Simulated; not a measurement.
# NiF6Pd, a composed functional: a self-consistent calculation at fixed positions

Program: an electronic-structure code (development build), plane waves with its own PAW datasets. The cell is a crystal's, with a point defect. It was generated, and needn't be a real material.

## Input

Lengths are in Å, energies in eV and positions fractional. Keys for the starting density, mixing and convergence are left out.

```yaml
crystal:
  lattice:
    - [4.911077, 0.275183, -0.089451]
    - [-2.217223, 4.092247, -0.084565]
    - [-2.458838, 1.134268, 4.637222]
  atoms:
    - { symbol: Ni, position: [0.501269, 0.50086, 0.507386] }
    - { symbol: F, position: [0.244676, 0.124569, 0.744432] }
    - { symbol: F, position: [0.890331, 0.368911, 0.771461] }
    - { symbol: F, position: [0.62863, 0.757385, 0.748921] }
    - { symbol: F, position: [0.738182, 0.862754, 0.253321] }
    - { symbol: F, position: [0.124803, 0.635792, 0.249005] }
    - { symbol: F, position: [0.37512, 0.24388, 0.254543] }
    - { symbol: Pd, position: [0.012532, 0.009278, 0.99393] }
kpoints:
  mp_grid: { grid: [3, 3, 2], shift: [0, 0, 0] }
magnetization:
  spin_polarized: false
scf:
  occupations: { method: fermi_dirac }
hamiltonian:
  pseudopotentials: { kind: paw }
  xc:
    exchange: pbe
    correlation: pbe
    exx: { coeff: 0.352, omega: 0.204 }
total_charge: -2
basis:
  ecutwfc: 420
```

## Result

The hybrid ran on the mesh above. Its free energy and density were then corrected to a 4×5×4 mesh, by adding the change that a PBE run showed between the two meshes.

- Free energy: -17643.2541 eV per cell, -2205.4068 eV per atom (its zero depends on the PAW datasets)
- Valence electrons: 80
- k-points at the start of the run: 10
- Spin: not polarised

Electrons near each atom are the smooth valence density's integral over a sphere (radii in Å: Ni 1.38, F 0.96, Pd 1.40). The spheres may overlap, only waves up to 11 Å⁻¹ are summed, and the values aren't ionic charges.

| Atom | Electrons |
|---|---|
| Ni 1 | 18.42 |
| F 2 | 6.88 |
| F 3 | 6.93 |
| F 4 | 6.90 |
| F 5 | 6.83 |
| F 6 | 6.90 |
| F 7 | 6.90 |
| Pd 8 | 18.72 |

Long-wave Fourier components of the smooth valence density, as its integral over the cell times exp(-iG·r), in electrons:

| h k l | d, Å | Re | Im |
|---|---|---|---|
| 0 0 1 | 4.628 | -0.68 | 1.18 |
| 1 0 0 | 4.162 | -0.98 | -1.31 |
| 0 1 0 | 4.090 | -0.43 | -0.24 |
| 1 -1 -1 | 3.873 | -1.08 | -1.45 |
| 1 0 -1 | 3.846 | 33.5 | -1.41 |
| 0 1 1 | 3.508 | 32.1 | -1.08 |
| 1 -1 0 | 3.492 | 32.1 | 0.15 |
| 0 1 -1 | 2.755 | 18.0 | -1.11 |
| 1 0 1 | 2.661 | 20.1 | 0.38 |
| 1 -1 -2 | 2.629 | 18.9 | 1.04 |
| 1 1 0 | 2.556 | 7.58 | -2.13 |
| 2 -1 -1 | 2.443 | 8.68 | -1.17 |
| 1 0 -2 | 2.419 | -1.53 | -2.90 |
| 1 -2 -1 | 2.323 | 7.99 | 0.20 |

This state isn't known to be the ground state.
